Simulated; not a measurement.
# LiO2Rb2Cl4, r2SCAN: a self-consistent calculation at fixed positions

Program: an electronic-structure code (development build), plane waves with its own PAW datasets. The cell is a known structure type with other elements put in, at an estimated volume. It was generated, and needn't be a real material.

## Input

Lengths are in Å, energies in eV and positions fractional. Keys for the starting density, mixing and convergence are left out.

```yaml
crystal:
  lattice:
    - [-3.518953, 3.518953, 4.404984]
    - [3.518953, -3.518953, 4.404984]
    - [3.518953, 3.518953, -4.404984]
  atoms:
    - { symbol: Li, position: [0.0, 0.0, 0.0] }
    - { symbol: O, position: [0.212, 0.212, 0.0] }
    - { symbol: O, position: [0.788, 0.788, 0.0] }
    - { symbol: Rb, position: [0.75, 0.25, 0.5] }
    - { symbol: Rb, position: [0.25, 0.75, 0.5] }
    - { symbol: Cl, position: [0.23, 0.23, 0.46] }
    - { symbol: Cl, position: [0.23, 0.77, 0.0] }
    - { symbol: Cl, position: [0.77, 0.77, 0.54] }
    - { symbol: Cl, position: [0.77, 0.23, 0.0] }
kpoints:
  mp_grid: { grid: [4, 4, 4], shift: [0.0, 0.0, 0.0] }
magnetization:
  spin_polarized: false
scf:
  occupations: { method: fermi_dirac, width: 0.1065 }
  lower_state_search: "off"
hamiltonian:
  pseudopotentials: { kind: paw }
  xc: r2scan
basis:
  ecutwfc: 500
```

## Result

- Free energy: -12231.5408 eV per cell, -1359.0601 eV per atom (its zero depends on the PAW datasets)
- Energy extrapolated to zero smearing: -12231.1848 eV per cell
- Valence electrons: 61
- k-points at the start of the run: 13
- Spin: not polarised

Electrons near each atom are the smooth valence density's integral over a sphere (radii in Å: Li 1.40, O 0.95, Rb 1.40, Cl 1.28). The spheres may overlap, only waves up to 11 Å⁻¹ are summed, and the values aren't ionic charges.

| Atom | Electrons |
|---|---|
| Li 1 | 4.07 |
| O 2 | 5.21 |
| O 3 | 5.21 |
| Rb 4 | 7.46 |
| Rb 5 | 7.46 |
| Cl 6 | 6.07 |
| Cl 7 | 6.07 |
| Cl 8 | 6.07 |
| Cl 9 | 6.07 |

Long-wave Fourier components of the smooth valence density, as its integral over the cell times exp(-iG·r), in electrons:

| h k l | d, Å | Re | Im |
|---|---|---|---|
| 0 1 0 | 5.499 | 7.87 | 0.00 |
| 0 1 -1 | 5.499 | 7.87 | 0.00 |
| 1 0 0 | 5.499 | 7.87 | 0.00 |
| 1 0 -1 | 5.499 | 7.87 | 0.00 |
| 0 0 1 | 4.977 | 0.61 | 0.00 |
| 1 -1 0 | 4.977 | 0.61 | 0.00 |
| 1 1 -1 | 4.405 | 1.47 | 0.00 |
| 1 -1 1 | 3.519 | 5.21 | 0.00 |
| 1 -1 -1 | 3.519 | 5.21 | 0.00 |
| 0 2 -1 | 3.298 | 3.39 | 0.00 |
| 1 1 0 | 3.298 | 3.39 | 0.00 |
| 1 1 -2 | 3.298 | 3.39 | 0.00 |
| 2 0 -1 | 3.298 | 3.39 | 0.00 |
| 0 1 1 | 2.964 | 2.19 | 0.00 |

This state isn't known to be the ground state.
